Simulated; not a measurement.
# F6Cr2K2, PBE: a self-consistent calculation at fixed positions

Program: an electronic-structure code (development build), plane waves with its own PAW datasets. The cell matches entry 4124106 of the Crystallography Open Database, at 1.046 times its volume per atom.

## Input

Lengths are in Å, energies in eV and positions fractional. Keys for the starting density, mixing and convergence are left out.

```yaml
crystal:
  lattice:
    - [-0.380823, 5.911308, 0.0]
    - [2.766928, 2.955654, 4.35268]
    - [2.766928, 2.955654, -4.35268]
  atoms:
    - { symbol: F, position: [0.963, 0.239, 0.239] }
    - { symbol: F, position: [0.037, 0.761, 0.761] }
    - { symbol: F, position: [0.5, 0.2305, 0.7695] }
    - { symbol: F, position: [0.5, 0.7695, 0.2305] }
    - { symbol: F, position: [0.442, 0.278, 0.278] }
    - { symbol: F, position: [0.558, 0.722, 0.722] }
    - { symbol: Cr, position: [0.5, 0.5, 0.5], spin: 3.0 }
    - { symbol: K, position: [0.0, 0.2516, 0.7484] }
    - { symbol: K, position: [0.0, 0.7484, 0.2516] }
    - { symbol: Cr, position: [0.5, 0.0, 0.0], spin: 3.0 }
kpoints:
  mp_grid: { grid: [4, 4, 4], shift: [0.0, 0.0, 0.0] }
magnetization:
  spin_polarized: true
  magnetic_field: -2.78
scf:
  occupations: { method: methfessel_paxton, width: 0.095 }
hamiltonian:
  pseudopotentials: { kind: paw }
  xc: pbe
basis:
  ecutwfc: 420
```

## Result

- Free energy: -14689.4527 eV per cell, -1468.9453 eV per atom (its zero depends on the PAW datasets)
- Energy extrapolated to zero smearing: -14689.4529 eV per cell
- Valence electrons: 88
- k-points at the start of the run: 24
- Spin: collinear
- Total spin moment of the cell: about -8.0 μB

Electrons near each atom are the smooth valence density's integral over a sphere (radii in Å: F 0.96, Cr 1.40, K 1.40). The spheres may overlap, only waves up to 11 Å⁻¹ are summed, and the values aren't ionic charges. The spin moments are the program's own, from other spheres that don't overlap.

| Atom | Electrons | Spin moment, μB |
|---|---|---|
| F 1 | 6.70 | -0.03 |
| F 2 | 6.70 | -0.03 |
| F 3 | 6.70 | -0.03 |
| F 4 | 6.70 | -0.03 |
| F 5 | 6.73 | -0.03 |
| F 6 | 6.73 | -0.03 |
| Cr 7 | 13.28 | -3.12 |
| K 8 | 7.82 | 0.00 |
| K 9 | 7.82 | 0.00 |
| Cr 10 | 13.33 | -3.10 |

Long-wave Fourier components of the smooth valence density, as its integral over the cell times exp(-iG·r), in electrons:

| h k l | d, Å | Re | Im |
|---|---|---|---|
| 1 0 1 | 4.890 | -0.29 | 0.00 |
| 1 1 0 | 4.890 | -0.29 | 0.00 |
| 0 0 1 | 4.885 | 0.08 | 0.00 |
| 0 1 0 | 4.885 | 0.08 | 0.00 |
| 0 1 -1 | 4.353 | 22.3 | 0.00 |
| 1 0 0 | 4.318 | -21.4 | 0.00 |
| 1 1 1 | 4.049 | -20.8 | 0.00 |
| 1 1 -1 | 3.065 | -17.9 | 0.00 |
| 1 -1 1 | 3.065 | -17.9 | 0.00 |
| 1 0 2 | 2.965 | -17.2 | 0.00 |
| 1 2 0 | 2.965 | -17.2 | 0.00 |
| 2 1 1 | 2.956 | 20.3 | 0.00 |
| 0 1 1 | 2.951 | 18.4 | 0.00 |
| 1 2 -1 | 2.605 | 4.97 | 0.00 |

This state isn't known to be the ground state.
